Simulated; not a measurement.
# PrO6C3H3, PBE: a self-consistent calculation at fixed positions

Program: an electronic-structure code (development build), plane waves with its own PAW datasets. The cell matches entry 7004548 of the Crystallography Open Database, at 1.042 times its volume per atom.

## Input

Lengths are in Å, energies in eV and positions fractional. Keys for the starting density, mixing and convergence are left out.

```yaml
crystal:
  lattice:
    - [5.390588, 3.11226, 1.378973]
    - [-5.390588, 3.11226, 1.378973]
    - [0.0, -6.224511, 1.378973]
  atoms:
    - { symbol: Pr, position: [0.4832, 0.4833, 0.4832] }
    - { symbol: O, position: [0.3673, 0.3673, 0.7706] }
    - { symbol: O, position: [0.7706, 0.3673, 0.3673] }
    - { symbol: O, position: [0.3673, 0.7706, 0.3673] }
    - { symbol: O, position: [0.0705, 0.0705, 0.8155] }
    - { symbol: O, position: [0.8155, 0.0705, 0.0705] }
    - { symbol: O, position: [0.0705, 0.8155, 0.0705] }
    - { symbol: C, position: [0.097, 0.0969, 0.6381] }
    - { symbol: C, position: [0.6381, 0.097, 0.0969] }
    - { symbol: C, position: [0.0969, 0.6381, 0.097] }
    - { symbol: H, position: [0.869762, 0.869892, 0.352043] }
    - { symbol: H, position: [0.352043, 0.869763, 0.869892] }
    - { symbol: H, position: [0.869892, 0.352043, 0.869763] }
kpoints:
  mp_grid: { grid: [5, 5, 5], shift: [0.0, 0.0, 0.0] }
magnetization:
  spin_polarized: false
scf:
  occupations: { method: fermi_dirac }
  lower_state_search: "off"
hamiltonian:
  pseudopotentials: { kind: paw }
  xc: pbe
basis:
  ecutwfc: 420
```

## Result

- Free energy: -11142.5374 eV per cell, -857.1183 eV per atom (its zero depends on the PAW datasets)
- Energy extrapolated to zero smearing: -11142.2719 eV per cell
- Valence electrons: 64
- k-points at the start of the run: 63
- Spin: not polarised

Electrons near each atom are the smooth valence density's integral over a sphere (radii in Å: Pr 1.40, O 0.95, C 1.06, H 0.66). The spheres may overlap, only waves up to 11 Å⁻¹ are summed, and the values aren't ionic charges.

| Atom | Electrons |
|---|---|
| Pr 1 | 10.22 |
| O 2 | 5.94 |
| O 3 | 5.94 |
| O 4 | 5.94 |
| O 5 | 5.94 |
| O 6 | 5.94 |
| O 7 | 5.94 |
| C 8 | 5.48 |
| C 9 | 5.48 |
| C 10 | 5.48 |
| H 11 | 0.89 |
| H 12 | 0.89 |
| H 13 | 0.89 |

Long-wave Fourier components of the smooth valence density, as its integral over the cell times exp(-iG·r), in electrons:

| h k l | d, Å | Re | Im |
|---|---|---|---|
| 1 -1 0 | 5.391 | 7.31 | 0.00 |
| 0 1 -1 | 5.391 | 7.31 | -0.01 |
| 1 0 -1 | 5.391 | 7.31 | 0.00 |
| 0 1 0 | 3.782 | 0.86 | -3.39 |
| 1 0 0 | 3.782 | 0.86 | -3.39 |
| 0 0 1 | 3.782 | 0.86 | -3.39 |
| 1 -2 1 | 3.112 | -7.95 | 1.69 |
| 2 -1 -1 | 3.112 | -7.95 | -1.68 |
| 1 1 -2 | 3.112 | -7.95 | 1.68 |
| 1 1 -1 | 3.096 | -4.88 | 16.1 |
| 1 -1 1 | 3.096 | -4.88 | 16.1 |
| 1 -1 -1 | 3.096 | -4.88 | -16.1 |
| 2 -2 0 | 2.695 | 14.6 | 0.01 |
| 0 2 -2 | 2.695 | 14.6 | -0.01 |

This state isn't known to be the ground state.
